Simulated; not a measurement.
# P2K4Be, r2SCAN: a self-consistent calculation at fixed positions

Program: an electronic-structure code (development build), plane waves with its own PAW datasets. The cell is strained, with displaced atoms. It was generated, and needn't be a real material.

## Input

Lengths are in Å, energies in eV and positions fractional. Keys for the starting density, mixing and convergence are left out.

```yaml
crystal:
  lattice:
    - [5.78215, 0.074045, 0.048514]
    - [-2.82695, 4.804552, -0.023868]
    - [0.029981, -3.22704, 8.532457]
  atoms:
    - { symbol: P, position: [0.082418, 0.16592, 0.231108] }
    - { symbol: P, position: [0.906938, 0.840136, 0.761176] }
    - { symbol: K, position: [0.378871, 0.749334, 0.120671] }
    - { symbol: K, position: [0.634747, 0.258048, 0.863634] }
    - { symbol: K, position: [0.208033, 0.423158, 0.627663] }
    - { symbol: K, position: [0.786833, 0.578724, 0.37989] }
    - { symbol: Be, position: [0.999659, 0.989512, 6.0e-05] }
kpoints:
  mp_grid: { grid: [4, 4, 2], shift: [0.5, 0.5, 0.5] }
magnetization:
  spin_polarized: false
scf:
  occupations: { method: fermi_dirac, width: 0.0194 }
  lower_state_search: "off"
hamiltonian:
  pseudopotentials: { kind: paw }
  xc: r2scan
basis:
  ecutwfc: 500
```

## Result

- Free energy: -7785.1054 eV per cell, -1112.1579 eV per atom (its zero depends on the PAW datasets)
- Energy extrapolated to zero smearing: -7785.1054 eV per cell
- Valence electrons: 48
- k-points at the start of the run: 16
- Spin: not polarised

Electrons near each atom are the smooth valence density's integral over a sphere (radii in Å: P 1.39, K 1.40, Be 1.31). The spheres may overlap, only waves up to 11 Å⁻¹ are summed, and the values aren't ionic charges.

| Atom | Electrons |
|---|---|
| P 1 | 4.45 |
| P 2 | 4.43 |
| K 3 | 7.83 |
| K 4 | 7.84 |
| K 5 | 7.82 |
| K 6 | 7.82 |
| Be 7 | 2.11 |

Long-wave Fourier components of the smooth valence density, as the integral over the cell of the density times exp(-iG·r), in electrons:

| h k l | d, Å | Re | Im |
|---|---|---|---|
| 0 0 1 | 8.532 | 2.27 | 0.85 |
| 1 0 0 | 4.940 | 1.54 | 0.69 |
| 1 -1 0 | 4.806 | 1.52 | 0.52 |
| 0 1 -1 | 4.756 | 1.83 | 0.59 |
| 1 0 -1 | 4.651 | -5.48 | -0.46 |
| 1 -1 1 | 4.604 | -6.04 | 0.26 |
| 0 1 0 | 4.527 | -7.34 | 0.08 |
| 0 0 2 | 4.266 | -6.03 | -0.41 |
| 1 0 1 | 3.978 | -7.88 | -0.28 |
| 1 -1 -1 | 3.867 | -7.20 | 1.03 |
| 0 1 -2 | 3.861 | -7.65 | 1.88 |
| 1 -1 2 | 3.568 | 16.6 | -0.04 |
| 1 0 -2 | 3.558 | 16.8 | -0.43 |
| 0 1 1 | 3.517 | 15.8 | -0.11 |

This state isn't known to be the ground state.
